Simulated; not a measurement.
# Mo10B4Si2, a composed functional: a self-consistent calculation at fixed positions

Program: an electronic-structure code (development build), plane waves with its own PAW datasets. The cell is strained, with displaced atoms. It was generated, and needn't be a real material.

## Input

Lengths are in Å, energies in eV and positions fractional. Keys for the starting density, mixing and convergence are left out.

```yaml
crystal:
  lattice:
    - [-0.08142, 5.911445, 0.004198]
    - [5.878163, -0.08142, -0.005889]
    - [2.903784, 2.911153, -5.463534]
  atoms:
    - { symbol: Mo, position: [0.79707, 0.305096, 0.718809] }
    - { symbol: Mo, position: [0.313538, 0.496654, 0.695489] }
    - { symbol: Mo, position: [0.503821, 0.970466, 0.74019] }
    - { symbol: Mo, position: [0.961194, 0.792069, 0.725156] }
    - { symbol: Mo, position: [0.709065, 0.532317, 0.291598] }
    - { symbol: Mo, position: [0.170696, 0.705576, 0.283721] }
    - { symbol: Mo, position: [0.057099, 0.191356, 0.274301] }
    - { symbol: Mo, position: [0.574199, 0.023018, 0.268135] }
    - { symbol: Mo, position: [0.011613, 0.026336, 0.997965] }
    - { symbol: Mo, position: [0.485981, 0.499397, 0.984477] }
    - { symbol: B, position: [0.884697, 0.333364, 0.998059] }
    - { symbol: B, position: [0.397374, 0.116207, 0.001012] }
    - { symbol: B, position: [0.132249, 0.658417, 0.978313] }
    - { symbol: B, position: [0.63882, 0.851047, 0.006967] }
    - { symbol: Si, position: [0.242398, 0.248728, 0.494293] }
    - { symbol: Si, position: [0.744678, 0.733996, 0.51569] }
kpoints:
  mp_grid: { grid: [4, 4, 4], shift: [0.0, 0.0, 0.0] }
magnetization:
  spin_polarized: false
scf:
  occupations: { method: fermi_dirac }
  lower_state_search: "off"
hamiltonian:
  pseudopotentials: { kind: paw }
  xc: { exchange: r2scan, correlation: pbesol }
basis:
  ecutwfc: 500
```

## Result

- Free energy: -51660.5519 eV per cell, -3228.7845 eV per atom (its zero depends on the PAW datasets)
- Energy extrapolated to zero smearing: -51660.4102 eV per cell
- Valence electrons: 160
- k-points at the start of the run: 36
- Spin: not polarised

Electrons near each atom are the smooth valence density's integral over a sphere (radii in Å: Mo 1.40, B 1.15, Si 1.40). The spheres may overlap, only waves up to 11 Å⁻¹ are summed, and the values aren't ionic charges.

| Atom | Electrons |
|---|---|
| Mo 1 | 13.26 |
| Mo 2 | 13.10 |
| Mo 3 | 13.25 |
| Mo 4 | 13.12 |
| Mo 5 | 13.00 |
| Mo 6 | 13.07 |
| Mo 7 | 13.18 |
| Mo 8 | 13.19 |
| Mo 9 | 13.58 |
| Mo 10 | 13.40 |
| B 11 | 3.49 |
| B 12 | 3.41 |
| B 13 | 3.21 |
| B 14 | 3.33 |
| Si 15 | 4.21 |
| Si 16 | 4.83 |

Long-wave Fourier components of the smooth valence density, as its integral over the cell times exp(-iG·r), in electrons:

| h k l | d, Å | Re | Im |
|---|---|---|---|
| 0 0 1 | 5.463 | 9.87 | 1.49 |
| 1 0 0 | 5.201 | 1.61 | 3.96 |
| 1 0 1 | 5.195 | -2.84 | -6.33 |
| 0 1 1 | 5.180 | 3.97 | -5.50 |
| 0 1 0 | 5.171 | 0.30 | 1.46 |
| 1 -1 0 | 4.226 | 1.41 | 3.57 |
| 1 1 1 | 4.111 | -0.69 | 0.92 |
| 1 -1 -1 | 3.346 | 13.8 | 3.12 |
| 1 -1 1 | 3.339 | 10.7 | -0.27 |
| 1 1 2 | 3.285 | 19.8 | -4.64 |
| 1 1 0 | 3.284 | 12.8 | 2.32 |
| 1 0 -1 | 3.102 | 0.44 | 2.62 |
| 1 0 2 | 3.099 | -2.16 | -5.80 |
| 0 1 2 | 3.098 | -4.14 | -2.52 |

This state isn't known to be the ground state.
